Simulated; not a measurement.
# Sb2Be2Ca2, PBE: a self-consistent calculation at fixed positions

Program: an electronic-structure code (development build), plane waves with its own PAW datasets. The cell is a known structure type with other elements put in, at an estimated volume. It was generated, and needn't be a real material.

## Input

Lengths are in Å, energies in eV and positions fractional. Keys for the starting density, mixing and convergence are left out.

```yaml
crystal:
  lattice:
    - [4.221856, 0.0, 0.0]
    - [-2.110928, 3.656235, 0.0]
    - [0.0, 0.0, 9.4951]
  atoms:
    - { symbol: Sb, position: [0.3333, 0.6667, 0.25] }
    - { symbol: Sb, position: [0.6666, 0.3333, 0.75] }
    - { symbol: Be, position: [0.3333, 0.6667, 0.75] }
    - { symbol: Be, position: [0.6666, 0.3333, 0.25] }
    - { symbol: Ca, position: [0.0, 0.0, 0.0] }
    - { symbol: Ca, position: [0.0, 0.0, 0.5] }
kpoints:
  mp_grid: { grid: [5, 5, 2], shift: [0.0, 0.0, 0.5] }
magnetization:
  spin_polarized: false
scf:
  occupations: { method: fermi_dirac }
  lower_state_search: "off"
hamiltonian:
  pseudopotentials: { kind: paw }
  xc: pbe
basis:
  ecutwfc: 420
```

## Result

- Free energy: -16790.7235 eV per cell, -2798.4539 eV per atom (its zero depends on the PAW datasets)
- Energy extrapolated to zero smearing: -16790.6736 eV per cell
- Valence electrons: 54
- k-points at the start of the run: 9
- Spin: not polarised

Electrons near each atom are the smooth valence density's integral over a sphere (radii in Å: Sb 1.40, Be 1.31, Ca 1.40). The spheres may overlap, only waves up to 11 Å⁻¹ are summed, and the values aren't ionic charges.

| Atom | Electrons |
|---|---|
| Sb 1 | 13.27 |
| Sb 2 | 13.27 |
| Be 3 | 1.82 |
| Be 4 | 1.82 |
| Ca 5 | 8.38 |
| Ca 6 | 8.38 |

Long-wave Fourier components of the smooth valence density, as its integral over the cell times exp(-iG·r), in electrons:

| h k l | d, Å | Re | Im |
|---|---|---|---|
| 0 0 2 | 4.748 | -11.1 | 0.00 |
| 0 1 0 | 3.656 | 1.64 | 0.00 |
| 1 0 0 | 3.656 | 1.63 | 0.00 |
| 1 -1 0 | 3.656 | 1.63 | 0.00 |
| 0 1 1 | 3.412 | 15.7 | 0.00 |
| 0 1 -1 | 3.412 | -15.7 | 0.00 |
| 1 0 1 | 3.412 | -15.7 | 0.00 |
| 1 0 -1 | 3.412 | 15.7 | 0.00 |
| 1 -1 1 | 3.412 | 15.7 | 0.00 |
| 1 -1 -1 | 3.412 | -15.7 | 0.00 |
| 0 1 2 | 2.897 | 20.0 | 0.00 |
| 0 1 -2 | 2.897 | 20.0 | 0.00 |
| 1 0 2 | 2.897 | 20.0 | 0.00 |
| 1 0 -2 | 2.897 | 20.0 | 0.00 |

This state isn't known to be the ground state.
